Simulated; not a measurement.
# DyS2, r2SCAN with spin-orbit coupling: a self-consistent calculation at fixed positions

Program: an electronic-structure code (development build), plane waves with its own PAW datasets. The cell is a crystal's, with a point defect. It was generated, and needn't be a real material.

## Input

Lengths are in Å, energies in eV and positions fractional. Keys for the starting density, mixing and convergence are left out.

```yaml
crystal:
  lattice:
    - [1.972277, 3.418861, 0.002204]
    - [-1.970682, 3.41794, 0.005403]
    - [-0.006542, -2.270682, 7.404647]
  atoms:
    - { symbol: Dy, position: [0.474702, 0.546126, 0.508748], spin: 5, spin_axis: [-0.05443, -0.92082, 0.38617] }
    - { symbol: S, position: [0.213861, 0.234461, 0.691562] }
    - { symbol: S, position: [0.776869, 0.75142, 0.307582] }
kpoints:
  mp_grid: { grid: [5, 5, 3], shift: [0.0, 0.0, 0.5] }
magnetization:
  noncollinear: true
  spin_orbit: true
scf:
  occupations: { method: gaussian, width: 0.1891 }
hamiltonian:
  pseudopotentials: { kind: paw_fr }
  xc: r2scan
basis:
  ecutwfc: 500
```

## Result

- Free energy: -12413.3897 eV per cell, -4137.7966 eV per atom (its zero depends on the PAW datasets)
- Energy extrapolated to zero smearing: -12413.3682 eV per cell
- Valence electrons: 32
- k-points at the start of the run: 75
- Spin: spinor wavefunctions
- Total spin moment of the cell: about (-0.3, -5.1, 2.1) μB

Electrons near each atom are the smooth valence density's integral over a sphere (radii in Å: Dy 1.40, S 1.32). The spheres may overlap, only waves up to 11 Å⁻¹ are summed, and the values aren't ionic charges. The spin moments are the program's own, under a smooth weight round each atom that overlaps its neighbours', so an atom can show some of a neighbour's spin and they needn't add up to the total.

| Atom | Electrons | Spin moment (x, y, z), μB |
|---|---|---|
| Dy 1 | 17.76 | -0.27, -4.52, 1.89 |
| S 2 | 5.35 | -0.01, -0.14, 0.06 |
| S 3 | 5.27 | -0.01, -0.17, 0.07 |

Long-wave Fourier components of the smooth valence density, as the integral over the cell of the density times exp(-iG·r), in electrons:

| h k l | d, Å | Re | Im |
|---|---|---|---|
| 0 0 1 | 7.407 | -21.7 | 0.97 |
| 0 0 2 | 3.704 | 9.00 | -1.60 |
| 1 1 -1 | 3.377 | -12.6 | 1.11 |
| 0 1 0 | 3.377 | -12.5 | 3.86 |
| 1 0 0 | 3.377 | -11.9 | -2.12 |
| 1 1 0 | 3.269 | 7.23 | -2.16 |
| 1 0 -1 | 3.266 | 6.92 | 2.65 |
| 0 1 -1 | 3.262 | 7.08 | -3.33 |
| 0 1 1 | 2.913 | 16.0 | -3.90 |
| 1 0 1 | 2.910 | 16.3 | 1.40 |
| 1 1 -2 | 2.909 | 16.6 | 0.04 |
| 1 1 1 | 2.712 | -8.72 | 2.35 |
| 1 0 -2 | 2.709 | -8.80 | -3.02 |
| 0 1 -2 | 2.705 | -8.53 | 2.23 |

This state isn't known to be the ground state. An open f shell has many self-consistent states, and a run often ends in a higher one.
